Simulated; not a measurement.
# Ga12Y2, a composed functional: a self-consistent calculation at fixed positions

Program: an electronic-structure code (development build), plane waves with its own PAW datasets. The cell is a known structure type with other elements put in, at an estimated volume, with no exact symmetry. It was generated, and needn't be a real material.

## Input

Lengths are in Å, energies in eV and positions fractional. Keys for the starting density, mixing and convergence are left out.

```yaml
crystal:
  lattice:
    - [5.80565336, -0.09495623, -0.02980511]
    - [-0.09495623, 6.16027755, -0.01142209]
    - [-0.0378346, -0.01449879, 7.64788683]
  atoms:
    - { symbol: Ga, position: [0.989258, 0.972384, 0.168885] }
    - { symbol: Ga, position: [0.989145, 0.007374, 0.836817] }
    - { symbol: Ga, position: [0.497882, 0.500108, 0.842753] }
    - { symbol: Ga, position: [0.502113, 0.49277, 0.163146] }
    - { symbol: Ga, position: [0.688093, 0.190685, 0.34433] }
    - { symbol: Ga, position: [0.809002, 0.659101, 0.348236] }
    - { symbol: Ga, position: [0.299059, 0.809154, 0.350608] }
    - { symbol: Ga, position: [0.168315, 0.308435, 0.360017] }
    - { symbol: Ga, position: [0.690833, 0.805698, 0.637572] }
    - { symbol: Ga, position: [0.8258, 0.340782, 0.638385] }
    - { symbol: Ga, position: [0.308671, 0.178792, 0.653069] }
    - { symbol: Ga, position: [0.183746, 0.67342, 0.645802] }
    - { symbol: "Y", position: [0.002431, 0.503425, 0.999822] }
    - { symbol: "Y", position: [0.50658, 0.993219, 0.983295] }
kpoints:
  mp_grid: { grid: [3, 3, 3], shift: [0.5, 0.5, 0.5] }
magnetization:
  spin_polarized: false
scf:
  occupations: { method: fermi_dirac }
  lower_state_search: "off"
hamiltonian:
  pseudopotentials: { kind: paw }
  xc: { exchange: r2scan, correlation: pbesol }
basis:
  ecutwfc: 500
```

## Result

- Free energy: -53281.9847 eV per cell, -3805.8561 eV per atom (its zero depends on the PAW datasets)
- Energy extrapolated to zero smearing: -53281.9384 eV per cell
- Valence electrons: 178
- k-points at the start of the run: 14
- Spin: not polarised

Electrons near each atom are the smooth valence density's integral over a sphere (radii in Å: Ga 1.40, Y 1.40). The spheres may overlap, only waves up to 11 Å⁻¹ are summed, and the values aren't ionic charges.

| Atom | Electrons |
|---|---|
| Ga 1 | 12.27 |
| Ga 2 | 12.23 |
| Ga 3 | 12.28 |
| Ga 4 | 12.29 |
| Ga 5 | 12.05 |
| Ga 6 | 12.15 |
| Ga 7 | 12.04 |
| Ga 8 | 12.04 |
| Ga 9 | 12.04 |
| Ga 10 | 12.02 |
| Ga 11 | 12.10 |
| Ga 12 | 12.05 |
| Y 13 | 8.85 |
| Y 14 | 8.81 |

Long-wave Fourier components of the smooth valence density, as its integral over the cell times exp(-iG·r), in electrons:

| h k l | d, Å | Re | Im |
|---|---|---|---|
| 0 0 1 | 7.647 | -14.5 | -0.45 |
| 0 1 0 | 6.158 | -4.85 | 1.42 |
| 1 0 0 | 5.803 | 3.53 | 1.88 |
| 0 1 -1 | 4.806 | 1.64 | 0.27 |
| 0 1 1 | 4.787 | 2.97 | 1.28 |
| 1 0 -1 | 4.646 | -5.51 | 1.62 |
| 1 0 1 | 4.601 | -0.87 | -0.27 |
| 1 -1 0 | 4.292 | 14.0 | -2.12 |
| 1 1 0 | 4.158 | 13.7 | -1.42 |
| 0 0 2 | 3.824 | -27.6 | 1.39 |
| 1 -1 -1 | 3.750 | 18.7 | -0.71 |
| 1 -1 1 | 3.735 | 13.2 | 2.07 |
| 1 1 -1 | 3.668 | 15.4 | 9.64 |
| 1 1 1 | 3.638 | 17.8 | 0.64 |

This state isn't known to be the ground state.
